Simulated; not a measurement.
# CdN2Br2, PBE0 with spin-orbit coupling: a self-consistent calculation at fixed positions

Program: an electronic-structure code (development build), plane waves with its own PAW datasets. The cell matches entry 9008056 of the Crystallography Open Database, at 1.040 times its volume per atom.

## Input

Lengths are in Å, energies in eV and positions fractional. Keys for the starting density, mixing and convergence are left out.

```yaml
crystal:
  lattice:
    - [4.331596, 4.331596, 0.0]
    - [4.331596, -4.331596, 0.0]
    - [0.0, 0.0, -4.184676]
  atoms:
    - { symbol: Cd, position: [0.0, 0.0, 0.0] }
    - { symbol: "N", position: [0.25, 0.75, 0.0] }
    - { symbol: "N", position: [0.75, 0.25, 0.0] }
    - { symbol: Br, position: [0.233, 0.233, 0.5] }
    - { symbol: Br, position: [0.767, 0.767, 0.5] }
kpoints:
  mp_grid: { grid: [2, 2, 3], shift: [0, 0, 0] }
magnetization:
  noncollinear: true
  spin_orbit: true
scf:
  occupations: { method: gaussian, width: 0.0161 }
hamiltonian:
  pseudopotentials: { kind: paw_fr }
  xc: pbe0
basis:
  ecutwfc: 420
```

## Result

The hybrid ran on the mesh above. Its free energy and density were then corrected to a 3×3×4 mesh, by adding the change that a PBE run showed between the two meshes.

- Free energy: -14579.6940 eV per cell, -2915.9388 eV per atom (its zero depends on the PAW datasets)
- Valence electrons: 44
- k-points at the start of the run: 6
- Spin: spinor wavefunctions, with every site's spin moment under 0.01 μB

Electrons near each atom are the smooth valence density's integral over a sphere (radii in Å: Cd 1.40, N 1.02, Br 1.40). The spheres may overlap, only waves up to 11 Å⁻¹ are summed, and the values aren't ionic charges.

| Atom | Electrons |
|---|---|
| Cd 1 | 18.67 |
| N 2 | 4.16 |
| N 3 | 4.16 |
| Br 4 | 5.90 |
| Br 5 | 5.90 |

Long-wave Fourier components of the smooth valence density, as its integral over the cell times exp(-iG·r), in electrons:

| h k l | d, Å | Re | Im |
|---|---|---|---|
| 0 1 0 | 6.126 | 18.9 | 0.00 |
| 1 0 0 | 6.126 | 18.9 | 0.00 |
| 1 1 0 | 4.332 | 15.2 | 0.00 |
| 1 -1 0 | 4.332 | 17.0 | 0.00 |
| 0 0 1 | 4.185 | 14.9 | 0.00 |
| 0 1 1 | 3.455 | 13.7 | 0.00 |
| 0 1 -1 | 3.455 | 13.7 | 0.00 |
| 1 0 1 | 3.455 | 13.7 | 0.00 |
| 1 0 -1 | 3.455 | 13.7 | 0.00 |
| 0 2 0 | 3.063 | 1.51 | 0.00 |
| 2 0 0 | 3.063 | 1.51 | 0.00 |
| 1 1 1 | 3.010 | 25.4 | 0.00 |
| 1 1 -1 | 3.010 | 25.4 | 0.00 |
| 1 -1 1 | 3.010 | 1.41 | 0.00 |

A later search on this cell and these settings reached a state 1035 meV per atom lower, so the state above isn't the ground state.
